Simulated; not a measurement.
# Mg4B4H4F4, PBE: a self-consistent calculation at fixed positions

Program: an electronic-structure code (development build), plane waves with its own PAW datasets. The cell is a known structure type with other elements put in, then strained and with its atoms displaced. It was generated, and needn't be a real material.

## Input

Lengths are in Å, energies in eV and positions fractional. Keys for the starting density, mixing and convergence are left out.

```yaml
crystal:
  lattice:
    - [9.912693, -0.00506, -0.001883]
    - [-0.001535, 3.016717, -0.001428]
    - [-0.000869, -0.002174, 4.586576]
  atoms:
    - { symbol: Mg, position: [0.138703, 0.742477, 0.508299] }
    - { symbol: Mg, position: [0.369758, 0.236737, 0.024801] }
    - { symbol: Mg, position: [0.634936, 0.760751, 0.971198] }
    - { symbol: Mg, position: [0.862327, 0.232245, 0.481921] }
    - { symbol: B, position: [0.436952, 0.769719, 0.775379] }
    - { symbol: B, position: [0.040744, 0.270444, 0.275802] }
    - { symbol: B, position: [0.956094, 0.731349, 0.725483] }
    - { symbol: B, position: [0.548649, 0.253019, 0.196628] }
    - { symbol: H, position: [0.923335, 0.716928, 0.90451] }
    - { symbol: H, position: [0.57716, 0.266573, 0.39363] }
    - { symbol: H, position: [0.420911, 0.737765, 0.578201] }
    - { symbol: H, position: [0.08328, 0.259237, 0.07646] }
    - { symbol: F, position: [0.207479, 0.239389, 0.745877] }
    - { symbol: F, position: [0.292853, 0.742541, 0.241794] }
    - { symbol: F, position: [0.711078, 0.248958, 0.729988] }
    - { symbol: F, position: [0.791368, 0.756216, 0.255025] }
kpoints:
  mp_grid: { grid: [2, 6, 4], shift: [0.5, 0.0, 0.0] }
magnetization:
  spin_polarized: false
scf:
  occupations: { method: fermi_dirac }
  lower_state_search: "off"
hamiltonian:
  pseudopotentials: { kind: paw }
  xc: pbe
basis:
  ecutwfc: 420
```

## Result

- Free energy: -11598.8129 eV per cell, -724.9258 eV per atom (its zero depends on the PAW datasets)
- Energy extrapolated to zero smearing: -11598.6875 eV per cell
- Valence electrons: 84
- k-points at the start of the run: 24
- Spin: not polarised

Electrons near each atom are the smooth valence density's integral over a sphere (radii in Å: Mg 1.40, B 1.15, H 0.66, F 0.96). The spheres may overlap, only waves up to 11 Å⁻¹ are summed, and the values aren't ionic charges.

| Atom | Electrons |
|---|---|
| Mg 1 | 10.10 |
| Mg 2 | 10.30 |
| Mg 3 | 9.98 |
| Mg 4 | 10.33 |
| B 5 | 3.21 |
| B 6 | 3.12 |
| B 7 | 3.22 |
| B 8 | 3.29 |
| H 9 | 1.08 |
| H 10 | 1.01 |
| H 11 | 1.04 |
| H 12 | 0.93 |
| F 13 | 6.77 |
| F 14 | 6.79 |
| F 15 | 6.79 |
| F 16 | 6.78 |

Long-wave Fourier components of the smooth valence density, as its integral over the cell times exp(-iG·r), in electrons:

| h k l | d, Å | Re | Im |
|---|---|---|---|
| 1 0 0 | 9.913 | -0.27 | -0.02 |
| 2 0 0 | 4.956 | -17.1 | 0.67 |
| 0 0 1 | 4.587 | -0.54 | -0.33 |
| 1 0 -1 | 4.163 | -19.9 | -0.81 |
| 1 0 1 | 4.162 | -21.0 | -0.88 |
| 2 0 -1 | 3.367 | -8.05 | 0.60 |
| 2 0 1 | 3.366 | 11.9 | 0.05 |
| 3 0 0 | 3.304 | -0.42 | -0.94 |
| 0 1 0 | 3.017 | 1.43 | -0.01 |
| 1 -1 0 | 2.887 | -1.32 | 0.69 |
| 1 1 0 | 2.885 | -0.08 | 0.88 |
| 3 0 -1 | 2.682 | 21.8 | -0.16 |
| 3 0 1 | 2.680 | 21.4 | 0.76 |
| 2 -1 0 | 2.578 | -12.1 | 1.57 |

This state isn't known to be the ground state.
